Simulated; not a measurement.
# MnPt3Ca4Zn4, PBE: a self-consistent calculation at fixed positions

Program: an electronic-structure code (development build), plane waves with its own PAW datasets. The cell is a crystal's, with a point defect. It was generated, and needn't be a real material.

## Input

Lengths are in Å, energies in eV and positions fractional. Keys for the starting density, mixing and convergence are left out.

```yaml
crystal:
  lattice:
    - [6.982847, 0.038927, 0.131519]
    - [0.023241, 4.140086, -0.002232]
    - [0.151404, -0.004303, 8.087647]
  atoms:
    - { symbol: Mn, position: [0.110647, 0.241555, 0.090231] }
    - { symbol: Pt, position: [0.342397, 0.790371, 0.604231] }
    - { symbol: Pt, position: [0.662486, 0.309042, 0.490391] }
    - { symbol: Pt, position: [0.858875, 0.773969, 0.947761] }
    - { symbol: Ca, position: [0.027324, 0.301454, 0.654207] }
    - { symbol: Ca, position: [0.485135, 0.770691, 0.198534] }
    - { symbol: Ca, position: [0.52839, 0.22883, 0.814475] }
    - { symbol: Ca, position: [0.976624, 0.728458, 0.349305] }
    - { symbol: Zn, position: [0.2984, 0.186612, 0.375436] }
    - { symbol: Zn, position: [0.247271, 0.741487, 0.896048] }
    - { symbol: Zn, position: [0.705481, 0.316029, 0.121906] }
    - { symbol: Zn, position: [0.744809, 0.743942, 0.570388] }
kpoints:
  mp_grid: { grid: [3, 4, 3], shift: [0.0, 0.0, 0.5] }
magnetization:
  spin_polarized: false
scf:
  occupations: { method: fermi_dirac }
  lower_state_search: "off"
hamiltonian:
  pseudopotentials: { kind: paw }
  xc: pbe
basis:
  ecutwfc: 420
```

## Result

- Free energy: -62010.9943 eV per cell, -5167.5829 eV per atom (its zero depends on the PAW datasets)
- Energy extrapolated to zero smearing: -62010.7979 eV per cell
- Valence electrons: 157
- k-points at the start of the run: 19
- Spin: not polarised

Electrons near each atom are the smooth valence density's integral over a sphere (radii in Å: Mn 1.40, Pt 1.40, Ca 1.40, Zn 1.40). The spheres may overlap, only waves up to 11 Å⁻¹ are summed, and the values aren't ionic charges.

| Atom | Electrons |
|---|---|
| Mn 1 | 14.11 |
| Pt 2 | 17.01 |
| Pt 3 | 17.36 |
| Pt 4 | 16.85 |
| Ca 5 | 8.57 |
| Ca 6 | 8.65 |
| Ca 7 | 8.59 |
| Ca 8 | 8.66 |
| Zn 9 | 11.41 |
| Zn 10 | 11.41 |
| Zn 11 | 11.36 |
| Zn 12 | 12.40 |

Long-wave Fourier components of the smooth valence density, as its integral over the cell times exp(-iG·r), in electrons:

| h k l | d, Å | Re | Im |
|---|---|---|---|
| 0 0 1 | 8.083 | -7.22 | 2.73 |
| 1 0 0 | 6.979 | -3.11 | 4.57 |
| 1 0 1 | 5.383 | 20.3 | -4.25 |
| 1 0 -1 | 5.187 | 16.0 | 0.47 |
| 0 1 0 | 4.140 | -1.21 | 3.67 |
| 0 0 2 | 4.042 | 26.8 | -11.4 |
| 0 1 -1 | 3.687 | 19.1 | 1.33 |
| 0 1 1 | 3.683 | -16.4 | 3.58 |
| 1 1 0 | 3.578 | 0.73 | -8.58 |
| 1 0 2 | 3.556 | 13.1 | 18.4 |
| 1 -1 0 | 3.543 | -5.16 | -15.5 |
| 2 0 0 | 3.489 | -20.5 | -0.50 |
| 1 0 -2 | 3.442 | -0.05 | 13.6 |
| 1 1 1 | 3.294 | -6.60 | 13.0 |

This state isn't known to be the ground state.
